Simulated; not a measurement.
# NaNbO3, r2SCAN: a self-consistent calculation at fixed positions

Program: an electronic-structure code (development build), plane waves with its own PAW datasets. The cell is strained, with displaced atoms. It was generated, and needn't be a real material.

## Input

Lengths are in Å, energies in eV and positions fractional. Keys for the starting density, mixing and convergence are left out.

```yaml
crystal:
  lattice:
    - [3.865265, 0.006151, -0.022013]
    - [0.006151, 3.900671, -0.008225]
    - [-0.022013, -0.008225, 3.918369]
  atoms:
    - { symbol: Na, position: [0.010318, 0.998376, 0.009835] }
    - { symbol: Nb, position: [0.503311, 0.499779, 0.499528] }
    - { symbol: O, position: [0.489282, 0.503956, 0.991803] }
    - { symbol: O, position: [0.998199, 0.50075, 0.487665] }
    - { symbol: O, position: [0.500066, 0.997535, 0.520086] }
kpoints:
  mp_grid: { grid: [5, 5, 5], shift: [0.5, 0.0, 0.5] }
magnetization:
  spin_polarized: false
scf:
  occupations: { method: fermi_dirac, width: 0.0374 }
  lower_state_search: "off"
hamiltonian:
  pseudopotentials: { kind: paw }
  xc: r2scan
basis:
  ecutwfc: 500
```

## Result

- Free energy: -7763.6398 eV per cell, -1552.7280 eV per atom (its zero depends on the PAW datasets)
- Energy extrapolated to zero smearing: -7763.6398 eV per cell
- Valence electrons: 40
- k-points at the start of the run: 63
- Spin: not polarised

Electrons near each atom are the smooth valence density's integral over a sphere (radii in Å: Na 1.40, Nb 1.40, O 0.95). The spheres may overlap, only waves up to 11 Å⁻¹ are summed, and the values aren't ionic charges.

| Atom | Electrons |
|---|---|
| Na 1 | 8.23 |
| Nb 2 | 12.28 |
| O 3 | 5.83 |
| O 4 | 5.85 |
| O 5 | 5.83 |

Long-wave Fourier components of the smooth valence density, as the integral over the cell of the density times exp(-iG·r), in electrons:

| h k l | d, Å | Re | Im |
|---|---|---|---|
| 0 0 1 | 3.918 | -6.16 | 0.05 |
| 0 1 0 | 3.901 | -6.17 | 0.30 |
| 1 0 0 | 3.865 | -6.12 | -0.59 |
| 0 1 -1 | 2.770 | 8.15 | -0.18 |
| 1 0 -1 | 2.767 | 8.09 | 0.59 |
| 0 1 1 | 2.759 | 8.11 | 0.36 |
| 1 1 0 | 2.750 | 8.06 | -0.39 |
| 1 -1 0 | 2.741 | 8.02 | -0.23 |
| 1 0 1 | 2.736 | 8.01 | -2.36 |
| 1 1 -1 | 2.263 | 11.9 | 0.36 |
| 1 -1 -1 | 2.252 | 11.8 | 0.35 |
| 1 -1 1 | 2.241 | 11.7 | -0.36 |
| 1 1 1 | 2.239 | 11.7 | -0.35 |
| 0 0 2 | 1.959 | 17.6 | -0.59 |

This state isn't known to be the ground state.
